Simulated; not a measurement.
# K4HgP2, BLYP: a self-consistent calculation at fixed positions

Program: an electronic-structure code (development build), plane waves with its own PAW datasets. The cell matches entry 7222949 of the Crystallography Open Database, at 0.979 times its volume per atom.

## Input

Lengths are in Å, energies in eV and positions fractional. Keys for the starting density, mixing and convergence are left out.

```yaml
crystal:
  lattice:
    - [2.815512, 4.876609, 0.0]
    - [-2.815512, 4.876609, 0.0]
    - [0.0, -3.251069, 8.92894]
  atoms:
    - { symbol: K, position: [0.3891, 0.3891, 0.1673] }
    - { symbol: K, position: [0.6109, 0.6109, 0.8327] }
    - { symbol: Hg, position: [0.0, 0.0, 0.0] }
    - { symbol: P, position: [0.0883, 0.0883, 0.2649] }
    - { symbol: P, position: [0.9117, 0.9117, 0.7351] }
    - { symbol: K, position: [0.208, 0.208, 0.624] }
    - { symbol: K, position: [0.792, 0.792, 0.376] }
kpoints:
  mp_grid: { grid: [4, 4, 2], shift: [0.0, 0.0, 0.5] }
magnetization:
  spin_polarized: false
scf:
  occupations: { method: fermi_dirac, width: 0.0195 }
  lower_state_search: "off"
hamiltonian:
  pseudopotentials: { kind: paw }
  xc: blyp
total_charge: 1
basis:
  ecutwfc: 420
```

## Result

- Free energy: -21542.2467 eV per cell, -3077.4638 eV per atom (its zero depends on the PAW datasets)
- Energy extrapolated to zero smearing: -21542.2399 eV per cell
- Valence electrons: 65
- k-points at the start of the run: 10
- Spin: not polarised

Electrons near each atom are the smooth valence density's integral over a sphere (radii in Å: K 1.40, Hg 1.40, P 1.39). The spheres may overlap, only waves up to 11 Å⁻¹ are summed, and the values aren't ionic charges.

| Atom | Electrons |
|---|---|
| K 1 | 7.82 |
| K 2 | 7.82 |
| Hg 3 | 18.74 |
| P 4 | 4.35 |
| P 5 | 4.35 |
| K 6 | 7.82 |
| K 7 | 7.82 |

Long-wave Fourier components of the smooth valence density, as its integral over the cell times exp(-iG·r), in electrons:

| h k l | d, Å | Re | Im |
|---|---|---|---|
| 0 0 1 | 8.929 | 14.4 | 0.00 |
| 0 1 0 | 4.798 | 15.6 | 0.00 |
| 1 0 0 | 4.798 | 15.6 | 0.00 |
| 1 1 -1 | 4.798 | 15.6 | 0.00 |
| 1 1 0 | 4.582 | 9.92 | 0.00 |
| 0 1 -1 | 4.582 | 9.92 | 0.00 |
| 1 0 -1 | 4.582 | 9.92 | 0.00 |
| 0 0 2 | 4.465 | 2.60 | 0.00 |
| 0 1 1 | 3.942 | 5.94 | 0.00 |
| 1 0 1 | 3.942 | 5.94 | 0.00 |
| 1 1 -2 | 3.942 | 5.94 | 0.00 |
| 0 1 -2 | 3.606 | 31.8 | 0.00 |
| 1 0 -2 | 3.606 | 31.8 | 0.00 |
| 1 1 1 | 3.606 | 31.8 | 0.00 |

This state isn't known to be the ground state.
